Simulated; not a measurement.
# PtBr6Cs, r2SCAN: a self-consistent calculation at fixed positions

Program: an electronic-structure code (development build), plane waves with its own PAW datasets. The cell is a crystal's, with a point defect. It was generated, and needn't be a real material.

## Input

Lengths are in Å, energies in eV and positions fractional. Keys for the starting density, mixing and convergence are left out.

```yaml
crystal:
  lattice:
    - [-4.011664, 4.086829, 4.344023]
    - [4.122727, -4.089873, 4.450648]
    - [4.060012, 4.138221, -4.346867]
  atoms:
    - { symbol: Pt, position: [0.989495, 0.979634, 0.010563] }
    - { symbol: Br, position: [0.331571, 0.345124, 0.003633] }
    - { symbol: Br, position: [0.656178, 0.670738, 0.997916] }
    - { symbol: Cs, position: [0.251997, 0.757287, 0.474205] }
    - { symbol: Br, position: [0.173214, 0.156452, 0.379488] }
    - { symbol: Br, position: [0.207465, 0.761895, 0.979011] }
    - { symbol: Br, position: [0.791045, 0.810878, 0.595621] }
    - { symbol: Br, position: [0.769678, 0.178564, 0.976525] }
kpoints:
  mp_grid: { grid: [3, 3, 3], shift: [0.0, 0.5, 0.5] }
magnetization:
  spin_polarized: false
scf:
  occupations: { method: fermi_dirac }
  lower_state_search: "off"
hamiltonian:
  pseudopotentials: { kind: paw }
  xc: r2scan
basis:
  ecutwfc: 500
```

## Result

- Free energy: -34983.9600 eV per cell, -4372.9950 eV per atom (its zero depends on the PAW datasets)
- Energy extrapolated to zero smearing: -34983.8256 eV per cell
- Valence electrons: 69
- k-points at the start of the run: 14
- Spin: not polarised

Electrons near each atom are the smooth valence density's integral over a sphere (radii in Å: Pt 1.40, Br 1.40, Cs 1.40). The spheres may overlap, only waves up to 11 Å⁻¹ are summed, and the values aren't ionic charges.

| Atom | Electrons |
|---|---|
| Pt 1 | 17.16 |
| Br 2 | 5.87 |
| Br 3 | 5.88 |
| Cs 4 | 6.69 |
| Br 5 | 6.40 |
| Br 6 | 6.04 |
| Br 7 | 6.10 |
| Br 8 | 6.09 |

Long-wave Fourier components of the smooth valence density, as its integral over the cell times exp(-iG·r), in electrons:

| h k l | d, Å | Re | Im |
|---|---|---|---|
| 0 1 0 | 6.066 | 18.0 | 9.89 |
| 0 1 -1 | 6.009 | 13.2 | -2.93 |
| 1 0 0 | 6.004 | 15.8 | -5.03 |
| 1 0 -1 | 5.915 | 16.5 | 7.98 |
| 0 0 1 | 5.835 | 22.4 | -1.23 |
| 1 -1 0 | 5.766 | 20.9 | 1.03 |
| 1 1 -1 | 4.396 | 22.0 | 7.10 |
| 1 -1 1 | 4.112 | 11.3 | -0.90 |
| 1 -1 -1 | 4.090 | 13.0 | 2.58 |
| 1 1 0 | 3.541 | 14.9 | 2.99 |
| 0 2 -1 | 3.528 | 12.7 | 2.66 |
| 1 1 -2 | 3.482 | 12.3 | 1.99 |
| 2 0 -1 | 3.465 | 12.7 | 2.41 |
| 0 1 1 | 3.422 | 4.05 | -3.43 |

This state isn't known to be the ground state.
